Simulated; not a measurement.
# Si4Hf2, r2SCAN: a self-consistent calculation at fixed positions

Program: an electronic-structure code (development build), plane waves with its own PAW datasets. The cell is disordered. It was generated, and needn't be a real material.

## Input

Lengths are in Å, energies in eV and positions fractional. Keys for the starting density, mixing and convergence are left out.

```yaml
crystal:
  lattice:
    - [4.263, 1.03163, 0.261878]
    - [-0.494863, 5.109078, 0.120541]
    - [0.198932, -0.987483, 4.51183]
  atoms:
    - { symbol: Si, position: [0.229771, 0.551476, 0.925832] }
    - { symbol: Si, position: [0.224429, 0.869555, 0.536558] }
    - { symbol: Hf, position: [0.674076, 0.160756, 0.678551] }
    - { symbol: Hf, position: [0.763964, 0.581838, 0.322088] }
    - { symbol: Si, position: [0.962812, 0.96932, 0.09613] }
    - { symbol: Si, position: [0.445388, 0.03159, 0.163] }
kpoints:
  mp_grid: { grid: [4, 4, 4], shift: [0.0, 0.0, 0.5] }
magnetization:
  spin_polarized: false
scf:
  occupations: { method: gaussian, width: 0.1725 }
  lower_state_search: "off"
hamiltonian:
  pseudopotentials: { kind: paw }
  xc: r2scan
basis:
  ecutwfc: 500
```

## Result

- Free energy: -34020.5124 eV per cell, -5670.0854 eV per atom (its zero depends on the PAW datasets)
- Energy extrapolated to zero smearing: -34020.4851 eV per cell
- Valence electrons: 68
- k-points at the start of the run: 32
- Spin: not polarised

Electrons near each atom are the smooth valence density's integral over a sphere (radii in Å: Si 1.40, Hf 1.40). The spheres may overlap, only waves up to 11 Å⁻¹ are summed, and the values aren't ionic charges.

| Atom | Electrons |
|---|---|
| Si 1 | 3.51 |
| Si 2 | 3.81 |
| Hf 3 | 24.32 |
| Hf 4 | 24.10 |
| Si 5 | 4.14 |
| Si 6 | 4.01 |

Long-wave Fourier components of the smooth valence density, as the integral over the cell of the density times exp(-iG·r), in electrons:

| h k l | d, Å | Re | Im |
|---|---|---|---|
| 0 1 0 | 4.977 | -3.01 | -5.17 |
| 0 0 1 | 4.521 | -15.6 | -1.65 |
| 1 0 0 | 4.336 | -7.17 | 35.1 |
| 0 1 -1 | 3.747 | -20.7 | -19.6 |
| 1 1 0 | 3.552 | 0.38 | 1.98 |
| 1 0 1 | 3.261 | 5.82 | -23.5 |
| 0 1 1 | 3.052 | 23.2 | 22.6 |
| 1 -1 0 | 3.045 | -11.2 | -14.9 |
| 1 0 -1 | 3.012 | 0.98 | -5.91 |
| 1 1 -1 | 2.908 | 26.0 | -15.7 |
| 1 -1 1 | 2.767 | -10.7 | -14.0 |
| 1 1 1 | 2.691 | -24.4 | 17.0 |
| 0 2 0 | 2.488 | 2.59 | -26.3 |
| 0 2 -1 | 2.395 | -0.22 | 23.3 |

This state isn't known to be the ground state.
